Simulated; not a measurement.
# S2CrPd, PBE: a self-consistent calculation at fixed positions

Program: an electronic-structure code (development build), plane waves with its own PAW datasets. The cell is a known structure type with other elements put in, at an estimated volume. It was generated, and needn't be a real material.

## Input

Lengths are in Å, energies in eV and positions fractional. Keys for the starting density, mixing and convergence are left out.

```yaml
crystal:
  lattice:
    - [1.74663064, 3.02525351, 0.0]
    - [-1.74663064, 3.02525351, 0.0]
    - [-1.74663064, 1.00841486, 6.29227387]
  atoms:
    - { symbol: S, position: [0.26, 0.48, 0.78] }
    - { symbol: Cr, position: [0.86, 0.28, 0.58] }
    - { symbol: S, position: [0.13, 0.74, 0.39] }
    - { symbol: Pd, position: [0.0, 0.0, 0.0] }
kpoints:
  mp_grid: { grid: [6, 6, 3], shift: [0.0, 0.0, 0.0] }
magnetization:
  spin_polarized: true
  magnetic_field: -68.21
scf:
  occupations: { method: fermi_dirac }
hamiltonian:
  pseudopotentials: { kind: paw }
  xc: pbe
basis:
  ecutwfc: 420
```

## Result

- Free energy: -12155.7180 eV per cell, -3038.9295 eV per atom (its zero depends on the PAW datasets)
- Energy extrapolated to zero smearing: -12155.6795 eV per cell
- Valence electrons: 44
- k-points at the start of the run: 34
- Spin: collinear
- Total spin moment of the cell: about -0.8 μB

Electrons near each atom are the smooth valence density's integral over a sphere (radii in Å: S 1.32, Cr 1.40, Pd 1.40). The spheres may overlap, only waves up to 11 Å⁻¹ are summed, and the values aren't ionic charges. The spin moments are the program's own, from other spheres that don't overlap.

| Atom | Electrons | Spin moment, μB |
|---|---|---|
| S 1 | 5.65 | 0.05 |
| Cr 2 | 13.76 | -0.94 |
| S 3 | 5.52 | 0.06 |
| Pd 4 | 17.34 | 0.04 |

Long-wave Fourier components of the smooth valence density, as its integral over the cell times exp(-iG·r), in electrons:

| h k l | d, Å | Re | Im |
|---|---|---|---|
| 0 0 1 | 6.292 | 2.25 | 7.70 |
| 0 0 2 | 3.146 | 15.2 | -4.38 |
| 0 1 1 | 2.987 | 19.2 | 2.81 |
| 1 1 0 | 2.987 | 19.2 | -2.81 |
| 1 0 0 | 2.987 | 19.2 | 2.81 |
| 0 1 0 | 2.881 | 7.02 | -6.87 |
| 1 0 -1 | 2.881 | 7.01 | -6.87 |
| 1 1 1 | 2.881 | 7.01 | 6.87 |
| 0 1 2 | 2.547 | 2.26 | -3.22 |
| 1 0 1 | 2.547 | 2.26 | -3.22 |
| 1 1 -1 | 2.547 | 2.26 | 3.22 |
| 1 1 2 | 2.361 | 5.53 | -7.56 |
| 0 1 -1 | 2.361 | 5.53 | 7.56 |
| 1 0 -2 | 2.361 | 5.53 | 7.56 |

This state isn't known to be the ground state.
